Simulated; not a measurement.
# ReB, r2SCAN: a self-consistent calculation at fixed positions

Program: an electronic-structure code (development build), plane waves with its own PAW datasets. The system is an isolated atom, molecule or cluster in a periodic box.

## Input

Lengths are in Å, energies in eV and positions fractional. Keys for the starting density, mixing and convergence are left out.

```yaml
crystal:
  lattice:
    - [12.981606, 0.0, 0.0]
    - [0.0, 11.547058, 0.0]
    - [0.0, 0.0, 12.812716]
  atoms:
    - { symbol: Re, position: [0.433838, 0.864248, 0.507022] }
    - { symbol: B, position: [0.531506, 0.997578, 0.709852] }
kpoints:
  mp_grid: { grid: [1, 1, 1], shift: [0.0, 0.0, 0.0] }
magnetization:
  spin_polarized: false
scf:
  occupations: { method: cold, width: 0.0336 }
  lower_state_search: "off"
hamiltonian:
  pseudopotentials: { kind: paw }
  xc: r2scan
basis:
  ecutwfc: 500
```

## Result

- Free energy: -11020.7037 eV per cell, -5510.3519 eV per atom (its zero depends on the PAW datasets)
- Energy extrapolated to zero smearing: -11020.7037 eV per cell
- Valence electrons: 18
- k-points at the start of the run: 1
- Spin: not polarised

Electrons near each atom are the smooth valence density's integral over a sphere (radii in Å: Re 1.40, B 1.15). The spheres may overlap, only waves up to 11 Å⁻¹ are summed, and the values aren't ionic charges.

| Atom | Electrons |
|---|---|
| Re 1 | 12.94 |
| B 2 | 1.80 |

Long-wave Fourier components of the smooth valence density, as its integral over the cell times exp(-iG·r), in electrons:

| h k l | d, Å | Re | Im |
|---|---|---|---|
| 1 0 0 | 12.982 | -16.0 | -5.30 |
| 0 0 1 | 12.813 | -15.2 | 3.32 |
| 0 1 0 | 11.547 | 12.2 | 10.8 |
| 1 0 1 | 9.119 | 13.2 | 2.45 |
| 1 0 -1 | 9.119 | 13.6 | 8.55 |
| 1 1 0 | 8.628 | -6.68 | -12.7 |
| 1 -1 0 | 8.628 | -15.0 | 6.37 |
| 0 1 1 | 8.578 | -10.3 | -7.54 |
| 0 1 -1 | 8.578 | -9.18 | -13.3 |
| 1 1 1 | 7.157 | 4.81 | 10.2 |
| 1 1 -1 | 7.157 | 4.42 | 15.0 |
| 1 -1 1 | 7.157 | 11.8 | -8.61 |
| 1 -1 -1 | 7.157 | 13.4 | -2.86 |
| 2 0 0 | 6.491 | 10.9 | 8.62 |

This state isn't known to be the ground state.
